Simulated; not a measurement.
# Li4In4S8, PBE: a self-consistent calculation at fixed positions

Program: an electronic-structure code (development build), plane waves with its own PAW datasets. The cell is a slab in vacuum. It was generated, and needn't be a real material.

## Input

Lengths are in Å, energies in eV and positions fractional. Keys for the starting density, mixing and convergence are left out.

```yaml
crystal:
  lattice:
    - [7.191965, 0.0, 0.0]
    - [-0.054864, -6.404555, 0.0]
    - [0.0, 0.0, 22.14827466]
  atoms:
    - { symbol: Li, position: [0.047066, 0.556409, 0.54635616] }
    - { symbol: Li, position: [0.566574, 0.56272, 0.44308801] }
    - { symbol: Li, position: [0.873712, 0.073752, 0.6387789] }
    - { symbol: Li, position: [0.444793, 0.100111, 0.36246038] }
    - { symbol: In, position: [0.411848, 0.059962, 0.54255208] }
    - { symbol: In, position: [0.911928, 0.037813, 0.44034189] }
    - { symbol: In, position: [0.55785, 0.543568, 0.65126669] }
    - { symbol: In, position: [0.083707, 0.568001, 0.35074273] }
    - { symbol: S, position: [0.568944, 0.156707, 0.43734317] }
    - { symbol: S, position: [0.061436, 0.184059, 0.53348637] }
    - { symbol: S, position: [0.394157, 0.642801, 0.35805867] }
    - { symbol: S, position: [0.899055, 0.651535, 0.63441063] }
    - { symbol: S, position: [0.369124, 0.661686, 0.53546058] }
    - { symbol: S, position: [0.908034, 0.658768, 0.45219861] }
    - { symbol: S, position: [0.572149, 0.166567, 0.64108845] }
    - { symbol: S, position: [0.066197, 0.160567, 0.34873331] }
kpoints:
  mp_grid: { grid: [3, 3, 1], shift: [0.0, 0.0, 0.0] }
magnetization:
  spin_polarized: false
scf:
  occupations: { method: fermi_dirac }
hamiltonian:
  pseudopotentials: { kind: paw }
  xc: pbe
basis:
  ecutwfc: 420
```

## Result

- Free energy: -30435.3646 eV per cell, -1902.2103 eV per atom (its zero depends on the PAW datasets)
- Energy extrapolated to zero smearing: -30435.3231 eV per cell
- Valence electrons: 112
- k-points at the start of the run: 5
- Spin: not polarised

Electrons near each atom are the smooth valence density's integral over a sphere (radii in Å: Li 1.40, In 1.40, S 1.32). The spheres may overlap, only waves up to 11 Å⁻¹ are summed, and the values aren't ionic charges.

| Atom | Electrons |
|---|---|
| Li 1 | 2.97 |
| Li 2 | 2.74 |
| Li 3 | 2.58 |
| Li 4 | 3.05 |
| In 5 | 11.30 |
| In 6 | 11.50 |
| In 7 | 11.29 |
| In 8 | 11.41 |
| S 9 | 5.37 |
| S 10 | 5.27 |
| S 11 | 5.30 |
| S 12 | 5.16 |
| S 13 | 5.17 |
| S 14 | 5.29 |
| S 15 | 5.31 |
| S 16 | 5.24 |

Long-wave Fourier components of the smooth valence density, as its integral over the cell times exp(-iG·r), in electrons:

| h k l | d, Å | Re | Im |
|---|---|---|---|
| 0 0 1 | 22.148 | -86.3 | -3.30 |
| 0 0 2 | 11.074 | 29.8 | 4.70 |
| 0 0 3 | 7.383 | 15.6 | -3.92 |
| 1 0 0 | 7.192 | -0.12 | -1.17 |
| 1 0 1 | 6.840 | -11.2 | -17.0 |
| 1 0 -1 | 6.840 | 10.8 | 19.1 |
| 0 1 0 | 6.405 | -1.59 | -0.62 |
| 0 1 1 | 6.152 | -3.93 | 0.09 |
| 0 1 -1 | 6.152 | -5.27 | 3.82 |
| 1 0 2 | 6.032 | 9.15 | 21.3 |
| 1 0 -2 | 6.032 | -7.52 | -23.6 |
| 0 1 2 | 5.544 | 15.9 | -1.90 |
| 0 1 -2 | 5.544 | 17.8 | -7.30 |
| 0 0 4 | 5.537 | -24.0 | 2.06 |

This state isn't known to be the ground state.
